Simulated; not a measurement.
# Ti2, a composed functional: a self-consistent calculation at fixed positions

Program: an electronic-structure code (development build), plane waves with its own PAW datasets. The cell is a known structure type with other elements put in, then strained and with its atoms displaced. It was generated, and needn't be a real material.

## Input

Lengths are in Å, energies in eV and positions fractional. Keys for the starting density, mixing and convergence are left out.

```yaml
crystal:
  lattice:
    - [1.417088, 2.513829, 0.155681]
    - [-1.411116, 2.51038, 0.079146]
    - [0.119697, 0.212038, 4.40222]
  atoms:
    - { symbol: Ti, position: [0.275926, 0.394455, 0.272095] }
    - { symbol: Ti, position: [0.616157, 0.718544, 0.774162] }
kpoints:
  mp_grid: { grid: [7, 7, 4], shift: [0.0, 0.0, 0.0] }
magnetization:
  spin_polarized: false
scf:
  occupations: { method: fermi_dirac }
hamiltonian:
  pseudopotentials: { kind: paw }
  xc: { exchange: { pbe: 0.85, rpbe: 0.15 }, correlation: lyp }
basis:
  ecutwfc: 420
```

## Result

- Free energy: -5001.8424 eV per cell, -2500.9212 eV per atom (its zero depends on the PAW datasets)
- Energy extrapolated to zero smearing: -5001.8058 eV per cell
- Valence electrons: 24
- k-points at the start of the run: 99
- Spin: not polarised

Electrons near each atom are the smooth valence density's integral over a sphere (radii in Å: Ti 1.40). The spheres may overlap, only waves up to 11 Å⁻¹ are summed, and the values aren't ionic charges.

| Atom | Electrons |
|---|---|
| Ti 1 | 11.19 |
| Ti 2 | 11.19 |

Long-wave Fourier components of the smooth valence density, as its integral over the cell times exp(-iG·r), in electrons:

| h k l | d, Å | Re | Im |
|---|---|---|---|
| 0 0 1 | 4.383 | 0.12 | -0.02 |
| 1 1 0 | 2.503 | -6.18 | 0.10 |
| 0 1 0 | 2.462 | -6.06 | 2.24 |
| 1 0 0 | 2.459 | -5.58 | -1.97 |
| 1 1 1 | 2.268 | 9.55 | -1.55 |
| 1 0 1 | 2.236 | -9.49 | -1.86 |
| 0 0 2 | 2.191 | -10.3 | 3.09 |
| 0 1 -1 | 2.147 | 8.70 | -1.85 |
| 0 1 1 | 2.146 | -7.86 | 4.30 |
| 1 1 -1 | 2.090 | -8.79 | -1.14 |
| 1 0 -1 | 2.064 | 7.73 | 4.07 |
| 1 1 2 | 1.732 | 3.86 | -1.22 |
| 1 0 2 | 1.718 | 3.73 | 0.18 |
| 0 1 -2 | 1.637 | 3.91 | -0.25 |

This state isn't known to be the ground state.
